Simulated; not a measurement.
# La2Se2O2Ag2, a composed functional: a self-consistent calculation at fixed positions

Program: an electronic-structure code (development build), plane waves with its own PAW datasets. The cell is a known structure type with other elements put in, then strained and with its atoms displaced. It was generated, and needn't be a real material.

## Input

Lengths are in Å, energies in eV and positions fractional. Keys for the starting density, mixing and convergence are left out.

```yaml
crystal:
  lattice:
    - [4.108212, -0.030351, -0.007202]
    - [-0.030351, 4.134306, 0.088365]
    - [-0.01605, 0.196914, 9.275407]
  atoms:
    - { symbol: La, position: [0.220214, 0.243366, 0.144156] }
    - { symbol: La, position: [0.793821, 0.766018, 0.838659] }
    - { symbol: Se, position: [0.243324, 0.215891, 0.690319] }
    - { symbol: Se, position: [0.671275, 0.729694, 0.3001] }
    - { symbol: O, position: [0.777462, 0.323125, 0.99539] }
    - { symbol: O, position: [0.240197, 0.741776, 0.03434] }
    - { symbol: Ag, position: [0.767268, 0.244684, 0.496258] }
    - { symbol: Ag, position: [0.268634, 0.784571, 0.489937] }
kpoints:
  mp_grid: { grid: [5, 4, 2], shift: [0.5, 0.5, 0.5] }
magnetization:
  spin_polarized: false
scf:
  occupations: { method: fermi_dirac }
  lower_state_search: "off"
hamiltonian:
  pseudopotentials: { kind: paw }
  xc:
    exchange: { pbe: { weight: 1.0, kappa: 1.174, mu: 0.2732 } }
    correlation: pbesol
basis:
  ecutwfc: 420
```

## Result

- Free energy: -40115.1751 eV per cell, -5014.3969 eV per atom (its zero depends on the PAW datasets)
- Energy extrapolated to zero smearing: -40115.1751 eV per cell
- Valence electrons: 104
- k-points at the start of the run: 20
- Spin: not polarised

Electrons near each atom are the smooth valence density's integral over a sphere (radii in Å: La 1.40, Se 1.40, O 0.95, Ag 1.40). The spheres may overlap, only waves up to 11 Å⁻¹ are summed, and the values aren't ionic charges.

| Atom | Electrons |
|---|---|
| La 1 | 8.34 |
| La 2 | 8.20 |
| Se 3 | 15.18 |
| Se 4 | 15.17 |
| O 5 | 5.67 |
| O 6 | 5.68 |
| Ag 7 | 18.11 |
| Ag 8 | 18.18 |

Long-wave Fourier components of the smooth valence density, as its integral over the cell times exp(-iG·r), in electrons:

| h k l | d, Å | Re | Im |
|---|---|---|---|
| 0 0 1 | 9.269 | -23.7 | -2.44 |
| 0 0 2 | 4.635 | 16.6 | -1.03 |
| 0 1 0 | 4.131 | 3.15 | 0.32 |
| 1 0 0 | 4.108 | -1.65 | -1.76 |
| 0 1 1 | 3.834 | 9.53 | 4.97 |
| 1 0 -1 | 3.760 | -6.85 | -6.02 |
| 1 0 1 | 3.751 | 15.6 | 7.17 |
| 0 1 -1 | 3.715 | -21.9 | -3.16 |
| 0 1 2 | 3.151 | -21.0 | -4.05 |
| 0 0 3 | 3.090 | -6.20 | -5.38 |
| 1 0 -2 | 3.079 | 26.4 | 3.27 |
| 1 0 2 | 3.070 | -18.0 | -3.40 |
| 0 1 -2 | 3.021 | 20.2 | -0.19 |
| 1 -1 0 | 2.934 | -5.24 | 1.08 |

This state isn't known to be the ground state.
